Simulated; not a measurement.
# Sb2Sn, PBE: a self-consistent calculation at fixed positions

Program: an electronic-structure code (development build), plane waves with its own PAW datasets. The cell is a known structure type with other elements put in, at an estimated volume. It was generated, and needn't be a real material.

## Input

Lengths are in Å, energies in eV and positions fractional. Keys for the starting density, mixing and convergence are left out.

```yaml
crystal:
  lattice:
    - [0.0, 3.449732, 3.449732]
    - [3.449732, 0.0, 3.449732]
    - [3.449732, 3.449732, 0.0]
  atoms:
    - { symbol: Sb, position: [0.25, 0.25, 0.25] }
    - { symbol: Sb, position: [0.75, 0.75, 0.75] }
    - { symbol: Sn, position: [0.0, 0.0, 0.0] }
kpoints:
  mp_grid: { grid: [5, 5, 5], shift: [0.0, 0.0, 0.0] }
magnetization:
  spin_polarized: false
scf:
  occupations: { method: tetrahedron }
  lower_state_search: "off"
hamiltonian:
  pseudopotentials: { kind: paw }
  xc: pbe
basis:
  ecutwfc: 420
```

## Result

- Free energy: -18991.9922 eV per cell, -6330.6641 eV per atom (its zero depends on the PAW datasets)
- Valence electrons: 44
- k-points at the start of the run: 10
- Spin: not polarised

Electrons near each atom are the smooth valence density's integral over a sphere (radii in Å: Sb 1.40, Sn 1.40). The spheres may overlap, only waves up to 11 Å⁻¹ are summed, and the values aren't ionic charges.

| Atom | Electrons |
|---|---|
| Sb 1 | 13.06 |
| Sb 2 | 13.06 |
| Sn 3 | 12.33 |

Long-wave Fourier components of the smooth valence density, as its integral over the cell times exp(-iG·r), in electrons:

| h k l | d, Å | Re | Im |
|---|---|---|---|
| 0 0 1 | 3.983 | 9.96 | 0.00 |
| 0 1 0 | 3.983 | 9.96 | 0.00 |
| 1 0 0 | 3.983 | 9.96 | 0.00 |
| 1 1 1 | 3.983 | 9.96 | 0.00 |
| 0 1 1 | 3.450 | -10.6 | 0.00 |
| 1 0 1 | 3.450 | -10.6 | 0.00 |
| 1 1 0 | 3.450 | -10.6 | 0.00 |
| 0 1 -1 | 2.439 | 21.2 | 0.00 |
| 1 0 -1 | 2.439 | 21.2 | 0.00 |
| 1 1 2 | 2.439 | 21.2 | 0.00 |
| 1 2 1 | 2.439 | 21.2 | 0.00 |
| 1 -1 0 | 2.439 | 21.2 | 0.00 |
| 2 1 1 | 2.439 | 21.2 | 0.00 |
| 0 1 2 | 2.080 | 5.43 | 0.00 |

This state isn't known to be the ground state.
